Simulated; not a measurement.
# BiNbH3, PBE: a self-consistent calculation at fixed positions

Program: an electronic-structure code (development build), plane waves with its own PAW datasets. The cell is a known structure type with other elements put in, then strained and with its atoms displaced. It was generated, and needn't be a real material.

## Input

Lengths are in Å, energies in eV and positions fractional. Keys for the starting density, mixing and convergence are left out.

```yaml
crystal:
  lattice:
    - [-3.694262, 0.026231, -0.014588]
    - [0.02983, -2.565365, 2.692991]
    - [-0.008408, 2.635997, 2.763106]
  atoms:
    - { symbol: Bi, position: [0.977589, 0.025362, 0.042471] }
    - { symbol: Nb, position: [0.526007, 0.479335, 0.508143] }
    - { symbol: H, position: [0.970812, 0.543897, 0.527999] }
    - { symbol: H, position: [0.465671, 0.079632, 0.49493] }
    - { symbol: H, position: [0.489589, 0.554122, 0.104481] }
kpoints:
  mp_grid: { grid: [5, 5, 5], shift: [0.5, 0.0, 0.5] }
magnetization:
  spin_polarized: false
scf:
  occupations: { method: cold, width: 0.1253 }
  lower_state_search: "off"
hamiltonian:
  pseudopotentials: { kind: paw }
  xc: pbe
basis:
  ecutwfc: 420
```

## Result

- Free energy: -16993.5052 eV per cell, -3398.7010 eV per atom (its zero depends on the PAW datasets)
- Energy extrapolated to zero smearing: -16993.5038 eV per cell
- Valence electrons: 31
- k-points at the start of the run: 63
- Spin: not polarised

Electrons near each atom are the smooth valence density's integral over a sphere (radii in Å: Bi 1.40, Nb 1.40, H 0.66). The spheres may overlap, only waves up to 11 Å⁻¹ are summed, and the values aren't ionic charges.

| Atom | Electrons |
|---|---|
| Bi 1 | 12.87 |
| Nb 2 | 11.93 |
| H 3 | 0.76 |
| H 4 | 0.84 |
| H 5 | 0.80 |

Long-wave Fourier components of the smooth valence density, as its integral over the cell times exp(-iG·r), in electrons:

| h k l | d, Å | Re | Im |
|---|---|---|---|
| 0 0 1 | 3.814 | -0.01 | -2.60 |
| 0 1 0 | 3.715 | 0.44 | -2.59 |
| 1 0 0 | 3.694 | 0.51 | 2.68 |
| 0 1 1 | 2.727 | 12.1 | -1.72 |
| 1 0 1 | 2.660 | 12.0 | -1.59 |
| 1 0 -1 | 2.647 | 11.6 | 1.37 |
| 1 -1 0 | 2.640 | 11.6 | -0.27 |
| 0 1 -1 | 2.600 | 11.7 | 1.78 |
| 1 1 0 | 2.599 | 11.7 | -0.23 |
| 1 -1 -1 | 2.203 | 1.08 | 5.04 |
| 1 1 1 | 2.186 | 1.92 | -1.81 |
| 1 -1 1 | 2.141 | 2.34 | 1.94 |
| 1 1 -1 | 2.112 | 2.05 | 1.21 |
| 0 0 2 | 1.907 | 7.74 | -3.01 |

This state isn't known to be the ground state.
